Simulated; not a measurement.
# Rh2Si2, PBE: a self-consistent calculation at fixed positions

Program: an electronic-structure code (development build), plane waves with its own PAW datasets. The cell is a crystal's, with a point defect. It was generated, and needn't be a real material.

## Input

Lengths are in Å, energies in eV and positions fractional. Keys for the starting density, mixing and convergence are left out.

```yaml
crystal:
  lattice:
    - [0.004243, 3.907059, -0.068531]
    - [4.044273, 0.004243, 0.001137]
    - [2.022856, 2.040105, -5.274282]
  atoms:
    - { symbol: Rh, position: [0.755418, 0.245247, 0.490616] }
    - { symbol: Rh, position: [0.257735, 0.739408, 0.49859] }
    - { symbol: Si, position: [0.352966, 0.390651, 0.251651] }
    - { symbol: Si, position: [0.65907, 0.633646, 0.752459] }
kpoints:
  mp_grid: { grid: [5, 5, 4], shift: [0.5, 0.0, 0.0] }
magnetization:
  spin_polarized: false
scf:
  occupations: { method: fermi_dirac }
  lower_state_search: "off"
hamiltonian:
  pseudopotentials: { kind: paw }
  xc: pbe
basis:
  ecutwfc: 420
```

## Result

- Free energy: -14078.7337 eV per cell, -3519.6834 eV per atom (its zero depends on the PAW datasets)
- Energy extrapolated to zero smearing: -14078.7105 eV per cell
- Valence electrons: 42
- k-points at the start of the run: 51
- Spin: not polarised

Electrons near each atom are the smooth valence density's integral over a sphere (radii in Å: Rh 1.40, Si 1.40). The spheres may overlap, only waves up to 11 Å⁻¹ are summed, and the values aren't ionic charges.

| Atom | Electrons |
|---|---|
| Rh 1 | 16.52 |
| Rh 2 | 16.53 |
| Si 3 | 3.76 |
| Si 4 | 3.61 |

Long-wave Fourier components of the smooth valence density, as its integral over the cell times exp(-iG·r), in electrons:

| h k l | d, Å | Re | Im |
|---|---|---|---|
| 0 0 1 | 5.238 | -28.9 | -0.99 |
| 0 1 0 | 3.774 | -2.92 | 0.15 |
| 0 1 1 | 3.772 | -2.50 | 0.20 |
| 1 0 1 | 3.700 | -1.92 | 0.13 |
| 1 0 0 | 3.620 | -1.88 | 0.06 |
| 1 1 1 | 2.812 | -18.5 | -1.07 |
| 1 -1 0 | 2.806 | -18.4 | 1.89 |
| 1 0 2 | 2.648 | -0.21 | -0.08 |
| 0 1 -1 | 2.644 | 1.88 | -0.07 |
| 0 1 2 | 2.642 | 1.67 | -0.03 |
| 0 0 2 | 2.619 | 17.5 | 1.31 |
| 1 0 -1 | 2.561 | 0.63 | 0.00 |
| 1 1 2 | 2.503 | 18.0 | 1.33 |
| 1 -1 1 | 2.499 | 18.0 | -1.00 |

This state isn't known to be the ground state.
